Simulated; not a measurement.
# C2SH4F2, a composed functional: a self-consistent calculation at fixed positions

Program: an electronic-structure code (development build), plane waves with its own PAW datasets. The system is an isolated atom, molecule or cluster in a periodic box.

## Input

Lengths are in Å, energies in eV and positions fractional. Keys for the starting density, mixing and convergence are left out.

```yaml
crystal:
  lattice:
    - [11.429881, 0.0, 0.0]
    - [0.0, 12.53423, 0.0]
    - [0.0, 0.0, 10.466339]
  atoms:
    - { symbol: C, position: [0.44413985, 0.614184448, 0.482210867] }
    - { symbol: S, position: [0.4206534, 0.474181861, 0.4374322] }
    - { symbol: C, position: [0.565795711, 0.426127336, 0.471270048] }
    - { symbol: H, position: [0.373692582, 0.659232231, 0.449634948] }
    - { symbol: H, position: [0.453935486, 0.62065673, 0.580855642] }
    - { symbol: F, position: [0.542519488, 0.645193118, 0.422924382] }
    - { symbol: H, position: [0.626307418, 0.461270613, 0.408095092] }
    - { symbol: H, position: [0.57167048, 0.340767769, 0.465179416] }
    - { symbol: F, position: [0.59563886, 0.450253122, 0.591904908] }
kpoints:
  mp_grid: { grid: [1, 1, 1], shift: [0.0, 0.0, 0.0] }
magnetization:
  spin_polarized: false
scf:
  occupations: { method: gaussian, width: 0.0299 }
  lower_state_search: "off"
hamiltonian:
  pseudopotentials: { kind: paw }
  xc:
    exchange: { pbe: { weight: 1.0, kappa: 0.471, mu: 0.1224 } }
    correlation: pbe
basis:
  ecutwfc: 420
```

## Result

- Free energy: -3026.9842 eV per cell, -336.3316 eV per atom (its zero depends on the PAW datasets)
- Energy extrapolated to zero smearing: -3026.9842 eV per cell
- Valence electrons: 32
- k-points at the start of the run: 1
- Spin: not polarised

Electrons near each atom are the smooth valence density's integral over a sphere (radii in Å: C 1.06, S 1.32, H 0.66, F 0.96). The spheres may overlap, only waves up to 11 Å⁻¹ are summed, and the values aren't ionic charges.

| Atom | Electrons |
|---|---|
| C 1 | 4.96 |
| S 2 | 5.68 |
| C 3 | 4.95 |
| H 4 | 0.94 |
| H 5 | 0.94 |
| F 6 | 6.85 |
| H 7 | 0.92 |
| H 8 | 0.89 |
| F 9 | 6.85 |

Long-wave Fourier components of the smooth valence density, as its integral over the cell times exp(-iG·r), in electrons:

| h k l | d, Å | Re | Im |
|---|---|---|---|
| 0 1 0 | 12.534 | -25.5 | 3.62 |
| 1 0 0 | 11.430 | -27.5 | 3.38 |
| 0 0 1 | 10.466 | -27.9 | -3.23 |
| 1 1 0 | 8.446 | 23.7 | -6.61 |
| 1 -1 0 | 8.446 | 19.8 | 0.91 |
| 0 1 1 | 8.034 | 25.2 | -1.58 |
| 0 1 -1 | 8.034 | 19.2 | -5.04 |
| 1 0 1 | 7.719 | 22.3 | 0.34 |
| 1 0 -1 | 7.719 | 25.8 | -5.80 |
| 1 1 1 | 6.573 | -21.5 | 5.03 |
| 1 1 -1 | 6.573 | -20.0 | 6.35 |
| 1 -1 1 | 6.573 | -12.5 | -3.80 |
| 1 -1 -1 | 6.573 | -21.8 | 1.63 |
| 0 2 0 | 6.267 | 11.2 | -1.97 |

This state isn't known to be the ground state.
